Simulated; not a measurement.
# S2Au3Cs, BLYP: a self-consistent calculation at fixed positions

Program: an electronic-structure code (development build), plane waves with its own PAW datasets. The cell is strained, with displaced atoms. It was generated, and needn't be a real material.

## Input

Lengths are in Å, energies in eV and positions fractional. Keys for the starting density, mixing and convergence are left out.

```yaml
crystal:
  lattice:
    - [6.355871, 0.068657, -0.010382]
    - [-3.118476, 5.456444, 0.077066]
    - [-0.008518, 0.068089, 5.175587]
  atoms:
    - { symbol: S, position: [0.647735, 0.318405, 0.305215] }
    - { symbol: S, position: [0.348711, 0.679144, 0.689677] }
    - { symbol: Au, position: [0.485143, 0.001178, 0.948853] }
    - { symbol: Au, position: [0.00079, 0.492283, 0.986869] }
    - { symbol: Au, position: [0.460728, 0.461097, 0.02141] }
    - { symbol: Cs, position: [0.014266, 0.997242, 0.446662] }
kpoints:
  mp_grid: { grid: [3, 4, 4], shift: [0.0, 0.5, 0.5] }
magnetization:
  spin_polarized: false
scf:
  occupations: { method: cold, width: 0.0113 }
  lower_state_search: "off"
hamiltonian:
  pseudopotentials: { kind: paw }
  xc: blyp
basis:
  ecutwfc: 420
```

## Result

- Free energy: -47033.8099 eV per cell, -7838.9683 eV per atom (its zero depends on the PAW datasets)
- Energy extrapolated to zero smearing: -47033.8099 eV per cell
- Valence electrons: 78
- k-points at the start of the run: 24
- Spin: not polarised

Electrons near each atom are the smooth valence density's integral over a sphere (radii in Å: S 1.32, Au 1.40, Cs 1.40). The spheres may overlap, only waves up to 11 Å⁻¹ are summed, and the values aren't ionic charges.

| Atom | Electrons |
|---|---|
| S 1 | 5.33 |
| S 2 | 5.43 |
| Au 3 | 17.87 |
| Au 4 | 17.75 |
| Au 5 | 17.87 |
| Cs 6 | 6.68 |

Long-wave Fourier components of the smooth valence density, as the integral over the cell of the density times exp(-iG·r), in electrons:

| h k l | d, Å | Re | Im |
|---|---|---|---|
| 1 0 0 | 5.552 | -15.2 | -6.21 |
| 0 1 0 | 5.488 | -13.6 | -4.78 |
| 1 -1 0 | 5.449 | -14.6 | -1.42 |
| 0 0 1 | 5.174 | 38.0 | 2.18 |
| 0 1 1 | 3.815 | -23.4 | -0.67 |
| 1 0 1 | 3.804 | -10.1 | -6.99 |
| 1 -1 -1 | 3.783 | -10.5 | 8.60 |
| 1 0 -1 | 3.766 | -20.2 | -1.45 |
| 1 -1 1 | 3.722 | -21.2 | -8.87 |
| 0 1 -1 | 3.716 | -10.6 | -7.79 |
| 1 1 0 | 3.201 | -4.85 | 4.07 |
| 2 -1 0 | 3.177 | -3.32 | -0.50 |
| 1 -2 0 | 3.142 | -3.08 | -0.03 |
| 2 0 0 | 2.776 | 32.3 | 6.57 |

This state isn't known to be the ground state.
